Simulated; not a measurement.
# Sn2S2Ni3, r2SCAN: a self-consistent calculation at fixed positions

Program: an electronic-structure code (development build), plane waves with its own PAW datasets. The cell is a slab in vacuum. It was generated, and needn't be a real material.

## Input

Lengths are in Å, energies in eV and positions fractional. Keys for the starting density, mixing and convergence are left out.

```yaml
crystal:
  lattice:
    - [5.527974, 0.0, 0.0]
    - [0.074587, -5.470931, 0.0]
    - [0.0, 0.0, 14.698915]
  atoms:
    - { symbol: Sn, position: [0.902919, 0.921537, 0.207834] }
    - { symbol: S, position: [0.919575, 0.339426, 0.054745] }
    - { symbol: S, position: [0.407735, 0.938885, 0.097218] }
    - { symbol: Ni, position: [0.690498, 0.582416, 0.090818] }
    - { symbol: Ni, position: [0.201786, 0.653317, 0.07639] }
    - { symbol: Ni, position: [0.92589, 0.331078, 0.199046] }
    - { symbol: Sn, position: [0.395257, 0.372306, 0.217014] }
kpoints:
  mp_grid: { grid: [3, 4, 1], shift: [0.5, 0.5, 0.0] }
magnetization:
  spin_polarized: false
scf:
  occupations: { method: gaussian, width: 0.0114 }
  lower_state_search: "off"
hamiltonian:
  pseudopotentials: { kind: paw }
  xc: r2scan
basis:
  ecutwfc: 500
```

## Result

- Free energy: -31422.9085 eV per cell, -4488.9869 eV per atom (its zero depends on the PAW datasets)
- Energy extrapolated to zero smearing: -31422.9085 eV per cell
- Valence electrons: 94
- k-points at the start of the run: 6
- Spin: not polarised

Electrons near each atom are the smooth valence density's integral over a sphere (radii in Å: Sn 1.40, S 1.32, Ni 1.38). The spheres may overlap, only waves up to 11 Å⁻¹ are summed, and the values aren't ionic charges.

| Atom | Electrons |
|---|---|
| Sn 1 | 12.18 |
| S 2 | 5.77 |
| S 3 | 5.48 |
| Ni 4 | 18.02 |
| Ni 5 | 17.84 |
| Ni 6 | 17.93 |
| Sn 7 | 12.07 |

Long-wave Fourier components of the smooth valence density, as its integral over the cell times exp(-iG·r), in electrons:

| h k l | d, Å | Re | Im |
|---|---|---|---|
| 0 0 1 | 14.699 | 52.9 | -66.3 |
| 0 0 2 | 7.349 | -13.1 | -59.3 |
| 1 0 0 | 5.527 | 14.1 | 6.24 |
| 0 1 0 | 5.471 | -27.5 | 2.09 |
| 1 0 1 | 5.174 | 11.8 | -10.6 |
| 1 0 -1 | 5.174 | -1.67 | 13.7 |
| 0 1 1 | 5.127 | -26.4 | 27.4 |
| 0 1 -1 | 5.127 | -14.2 | -4.32 |
| 0 0 3 | 4.900 | -26.6 | -13.9 |
| 1 0 2 | 4.418 | -4.42 | -13.7 |
| 1 0 -2 | 4.418 | -14.0 | 0.37 |
| 0 1 2 | 4.388 | 1.89 | 42.3 |
| 0 1 -2 | 4.388 | -14.4 | 1.61 |
| 1 1 0 | 3.915 | 9.66 | -6.35 |

This state isn't known to be the ground state.
